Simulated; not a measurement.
# RuRb2F6, a composed functional: a self-consistent calculation at fixed positions

Program: an electronic-structure code (development build), plane waves with its own PAW datasets. The cell is a known structure type with other elements put in, then strained and with its atoms displaced. It was generated, and needn't be a real material.

## Input

Lengths are in Å, energies in eV and positions fractional. Keys for the starting density, mixing and convergence are left out.

```yaml
crystal:
  lattice:
    - [2.904791, 5.004377, 0.130969]
    - [-2.791777, 4.939129, 0.066562]
    - [0.051703, 0.09155, 4.617598]
  atoms:
    - { symbol: Ru, position: [0.011587, 0.981428, 0.50746] }
    - { symbol: Rb, position: [0.6799, 0.660091, 0.214726] }
    - { symbol: Rb, position: [0.381361, 0.274195, 0.823363] }
    - { symbol: F, position: [0.142695, 0.167898, 0.283463] }
    - { symbol: F, position: [0.678132, 0.184929, 0.280903] }
    - { symbol: F, position: [0.135505, 0.691704, 0.318245] }
    - { symbol: F, position: [0.276814, 0.859132, 0.745696] }
    - { symbol: F, position: [0.859755, 0.850887, 0.670125] }
    - { symbol: F, position: [0.849239, 0.282685, 0.713844] }
kpoints:
  mp_grid: { grid: [4, 4, 4], shift: [0.5, 0.0, 0.0] }
magnetization:
  spin_polarized: false
scf:
  occupations: { method: fermi_dirac, width: 0.056 }
  lower_state_search: "off"
hamiltonian:
  pseudopotentials: { kind: paw }
  xc: { exchange: b88, correlation: vwn5 }
basis:
  ecutwfc: 420
```

## Result

- Free energy: -17503.0848 eV per cell, -1944.7872 eV per atom (its zero depends on the PAW datasets)
- Energy extrapolated to zero smearing: -17503.0004 eV per cell
- Valence electrons: 76
- k-points at the start of the run: 32
- Spin: not polarised

Electrons near each atom are the smooth valence density's integral over a sphere (radii in Å: Ru 1.40, Rb 1.40, F 0.96). The spheres may overlap, only waves up to 11 Å⁻¹ are summed, and the values aren't ionic charges.

| Atom | Electrons |
|---|---|
| Ru 1 | 18.69 |
| Rb 2 | 7.51 |
| Rb 3 | 7.52 |
| F 4 | 6.82 |
| F 5 | 6.77 |
| F 6 | 6.97 |
| F 7 | 6.87 |
| F 8 | 7.14 |
| F 9 | 6.88 |

Long-wave Fourier components of the smooth valence density, as its integral over the cell times exp(-iG·r), in electrons:

| h k l | d, Å | Re | Im |
|---|---|---|---|
| 1 0 0 | 4.989 | 17.4 | 0.28 |
| 1 1 0 | 4.968 | 17.6 | 1.65 |
| 0 1 0 | 4.894 | 18.2 | -1.30 |
| 0 0 1 | 4.614 | -18.1 | -0.17 |
| 1 0 1 | 3.455 | -15.7 | -0.73 |
| 1 1 1 | 3.449 | -14.3 | -0.12 |
| 0 1 1 | 3.358 | -12.9 | 0.97 |
| 0 1 -1 | 3.356 | -12.5 | -8.27 |
| 1 0 -1 | 3.324 | -17.6 | -1.37 |
| 1 1 -1 | 3.316 | -13.5 | -5.94 |
| 2 1 0 | 2.891 | 7.73 | -0.50 |
| 1 -1 0 | 2.847 | 6.47 | -6.65 |
| 1 2 0 | 2.836 | 6.69 | 0.85 |
| 2 1 1 | 2.501 | -3.49 | -0.01 |

This state isn't known to be the ground state.
